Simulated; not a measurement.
# Co2O6La2, PBE: a self-consistent calculation at fixed positions

Program: an electronic-structure code (development build), plane waves with its own PAW datasets. The cell is a known structure type with other elements put in, at an estimated volume. It was generated, and needn't be a real material.

## Input

Lengths are in Å, energies in eV and positions fractional. Keys for the starting density, mixing and convergence are left out.

```yaml
crystal:
  lattice:
    - [3.91870551, 0.0, 0.0]
    - [0.0, 3.91870551, 0.0]
    - [0.0, 0.0, 7.83741101]
  atoms:
    - { symbol: Co, position: [0.0, 0.0, 0.0], spin: 4.0 }
    - { symbol: Co, position: [0.0, 0.0, 0.5], spin: 4.0 }
    - { symbol: O, position: [0.5, 0.0, 0.0] }
    - { symbol: O, position: [0.5, 0.0, 0.5] }
    - { symbol: O, position: [0.0, 0.5, 0.0] }
    - { symbol: O, position: [0.0, 0.5, 0.5] }
    - { symbol: O, position: [0.0, 0.0, 0.25] }
    - { symbol: O, position: [0.0, 0.0, 0.75] }
    - { symbol: La, position: [0.5, 0.5, 0.25] }
    - { symbol: La, position: [0.5, 0.5, 0.75] }
kpoints:
  mp_grid: { grid: [5, 5, 3], shift: [0.5, 0.5, 0.0] }
magnetization:
  spin_polarized: true
scf:
  occupations: { method: fermi_dirac }
hamiltonian:
  pseudopotentials: { kind: paw }
  xc: pbe
basis:
  ecutwfc: 420
```

## Result

- Free energy: -26164.0115 eV per cell, -2616.4012 eV per atom (its zero depends on the PAW datasets)
- Energy extrapolated to zero smearing: -26163.8837 eV per cell
- Valence electrons: 92
- k-points at the start of the run: 12
- Spin: collinear
- Total spin moment of the cell: about 3.6 μB

Electrons near each atom are the smooth valence density's integral over a sphere (radii in Å: Co 1.39, O 0.95, La 1.40). The spheres may overlap, only waves up to 11 Å⁻¹ are summed, and the values aren't ionic charges. The spin moments are the program's own, from other spheres that don't overlap.

| Atom | Electrons | Spin moment, μB |
|---|---|---|
| Co 1 | 17.41 | 1.56 |
| Co 2 | 17.41 | 1.56 |
| O 3 | 5.65 | 0.05 |
| O 4 | 5.65 | 0.05 |
| O 5 | 5.65 | 0.05 |
| O 6 | 5.65 | 0.05 |
| O 7 | 5.65 | 0.05 |
| O 8 | 5.65 | 0.05 |
| La 9 | 8.05 | 0.00 |
| La 10 | 8.05 | 0.00 |

Long-wave Fourier components of the smooth valence density, as its integral over the cell times exp(-iG·r), in electrons:

| h k l | d, Å | Re | Im |
|---|---|---|---|
| 0 1 0 | 3.919 | 26.4 | 0.00 |
| 1 0 0 | 3.919 | 26.4 | 0.00 |
| 0 0 2 | 3.919 | 26.5 | 0.00 |
| 1 1 0 | 2.771 | 22.2 | 0.00 |
| 1 -1 0 | 2.771 | 22.2 | 0.00 |
| 0 1 2 | 2.771 | 22.2 | 0.00 |
| 0 1 -2 | 2.771 | 22.2 | 0.00 |
| 1 0 2 | 2.771 | 22.2 | 0.00 |
| 1 0 -2 | 2.771 | 22.2 | 0.00 |
| 1 1 2 | 2.263 | -4.43 | 0.00 |
| 1 1 -2 | 2.263 | -4.43 | 0.00 |
| 1 -1 2 | 2.263 | -4.43 | 0.00 |
| 1 -1 -2 | 2.263 | -4.43 | 0.00 |
| 0 2 0 | 1.959 | 38.7 | 0.00 |

This state isn't known to be the ground state.
